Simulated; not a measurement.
# WSr2O6Co, PBE: a self-consistent calculation at fixed positions

Program: an electronic-structure code (development build), plane waves with its own PAW datasets. The cell is strained, with displaced atoms. It was generated, and needn't be a real material.

## Input

Lengths are in Å, energies in eV and positions fractional. Keys for the starting density, mixing and convergence are left out.

```yaml
crystal:
  lattice:
    - [-0.014051, 3.897443, 3.937986]
    - [3.932754, -0.013597, 3.937531]
    - [3.926756, 3.89099, -0.007599]
  atoms:
    - { symbol: W, position: [0.998812, 0.987802, 0.996412] }
    - { symbol: Sr, position: [0.253891, 0.232509, 0.252668] }
    - { symbol: Sr, position: [0.744294, 0.745556, 0.757696] }
    - { symbol: O, position: [0.760451, 0.233593, 0.257975] }
    - { symbol: O, position: [0.227959, 0.775383, 0.256526] }
    - { symbol: O, position: [0.272131, 0.741272, 0.746283] }
    - { symbol: O, position: [0.749082, 0.263953, 0.734563] }
    - { symbol: O, position: [0.216772, 0.25314, 0.775048] }
    - { symbol: O, position: [0.743447, 0.763378, 0.251491] }
    - { symbol: Co, position: [0.503255, 0.507375, 0.512948] }
kpoints:
  mp_grid: { grid: [4, 4, 4], shift: [0.5, 0.0, 0.5] }
magnetization:
  spin_polarized: false
scf:
  occupations: { method: fermi_dirac }
  lower_state_search: "off"
hamiltonian:
  pseudopotentials: { kind: paw }
  xc: pbe
basis:
  ecutwfc: 420
```

## Result

- Free energy: -26011.2071 eV per cell, -2601.1207 eV per atom (its zero depends on the PAW datasets)
- Energy extrapolated to zero smearing: -26011.1421 eV per cell
- Valence electrons: 87
- k-points at the start of the run: 32
- Spin: not polarised

Electrons near each atom are the smooth valence density's integral over a sphere (radii in Å: W 1.40, Sr 1.40, O 0.95, Co 1.39). The spheres may overlap, only waves up to 11 Å⁻¹ are summed, and the values aren't ionic charges.

| Atom | Electrons |
|---|---|
| W 1 | 13.39 |
| Sr 2 | 8.05 |
| Sr 3 | 8.04 |
| O 4 | 5.71 |
| O 5 | 5.74 |
| O 6 | 5.77 |
| O 7 | 5.75 |
| O 8 | 5.74 |
| O 9 | 5.77 |
| Co 10 | 17.49 |

Long-wave Fourier components of the smooth valence density, as its integral over the cell times exp(-iG·r), in electrons:

| h k l | d, Å | Re | Im |
|---|---|---|---|
| 1 0 0 | 4.542 | -3.74 | 0.59 |
| 0 1 0 | 4.541 | -3.02 | 1.35 |
| 0 0 1 | 4.532 | -4.65 | 1.28 |
| 1 1 1 | 4.520 | -4.53 | 3.08 |
| 1 1 0 | 3.942 | 21.3 | -2.60 |
| 0 1 1 | 3.937 | 20.9 | -4.36 |
| 1 0 1 | 3.901 | 21.1 | -2.60 |
| 1 0 -1 | 2.788 | 18.7 | 0.33 |
| 1 2 1 | 2.783 | 17.9 | -1.27 |
| 1 -1 0 | 2.778 | 18.5 | 0.71 |
| 0 1 -1 | 2.775 | 18.4 | 3.45 |
| 2 1 1 | 2.770 | 18.1 | -3.45 |
| 1 1 2 | 2.764 | 17.9 | -2.21 |
| 1 -1 -1 | 2.377 | -2.52 | -1.30 |

This state isn't known to be the ground state.
